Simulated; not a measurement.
# Fe2Br6, r2SCAN: a self-consistent calculation at fixed positions

Program: an electronic-structure code (development build), plane waves with its own PAW datasets. The cell is a known structure type with other elements put in, at an estimated volume. It was generated, and needn't be a real material.

## Input

Lengths are in Å, energies in eV and positions fractional. Keys for the starting density, mixing and convergence are left out.

```yaml
crystal:
  lattice:
    - [6.486709, 0.0, 0.0]
    - [-3.243354, 5.617656, 0.0]
    - [-3.243354, 1.872552, 6.093871]
  atoms:
    - { symbol: Fe, position: [0.0, 0.0, 0.0] }
    - { symbol: Fe, position: [0.5, 0.5, 0.5] }
    - { symbol: Br, position: [0.1027, 0.25, 0.25] }
    - { symbol: Br, position: [0.75, 0.6027, 0.25] }
    - { symbol: Br, position: [0.3973, 0.8973, 0.25] }
    - { symbol: Br, position: [0.8973, 0.75, 0.75] }
    - { symbol: Br, position: [0.25, 0.3973, 0.75] }
    - { symbol: Br, position: [0.6027, 0.1027, 0.75] }
kpoints:
  mp_grid: { grid: [4, 4, 3], shift: [0.5, 0.5, 0.5] }
magnetization:
  spin_polarized: false
scf:
  occupations: { method: cold, width: 0.0843 }
  lower_state_search: "off"
hamiltonian:
  pseudopotentials: { kind: paw }
  xc: r2scan
basis:
  ecutwfc: 500
```

## Result

- Free energy: -25729.2103 eV per cell, -3216.1513 eV per atom (its zero depends on the PAW datasets)
- Energy extrapolated to zero smearing: -25729.2116 eV per cell
- Valence electrons: 74
- k-points at the start of the run: 16
- Spin: not polarised

Electrons near each atom are the smooth valence density's integral over a sphere (radii in Å: Fe 1.40, Br 1.40). The spheres may overlap, only waves up to 11 Å⁻¹ are summed, and the values aren't ionic charges.

| Atom | Electrons |
|---|---|
| Fe 1 | 15.13 |
| Fe 2 | 15.13 |
| Br 3 | 5.99 |
| Br 4 | 5.99 |
| Br 5 | 5.99 |
| Br 6 | 5.99 |
| Br 7 | 5.99 |
| Br 8 | 5.99 |

Long-wave Fourier components of the smooth valence density, as its integral over the cell times exp(-iG·r), in electrons:

| h k l | d, Å | Re | Im |
|---|---|---|---|
| 0 1 1 | 4.786 | 29.1 | 0.00 |
| 1 0 -1 | 4.786 | 29.1 | 0.00 |
| 1 -1 0 | 4.786 | 29.1 | 0.00 |
| 1 0 1 | 3.545 | 22.9 | 0.00 |
| 0 1 -1 | 3.545 | 22.9 | 0.00 |
| 1 -1 -2 | 3.545 | 22.9 | 0.00 |
| 1 1 0 | 3.243 | 14.1 | 0.00 |
| 2 -1 -1 | 3.243 | 14.1 | 0.00 |
| 1 -2 -1 | 3.243 | 14.1 | 0.00 |
| 0 0 2 | 3.047 | 5.46 | 0.00 |
| 1 1 1 | 2.863 | -13.1 | 0.00 |
| 1 1 -1 | 2.863 | 13.1 | 0.00 |
| 1 -2 -2 | 2.863 | 13.1 | 0.00 |
| 2 -1 0 | 2.863 | 13.1 | 0.00 |

This state isn't known to be the ground state.
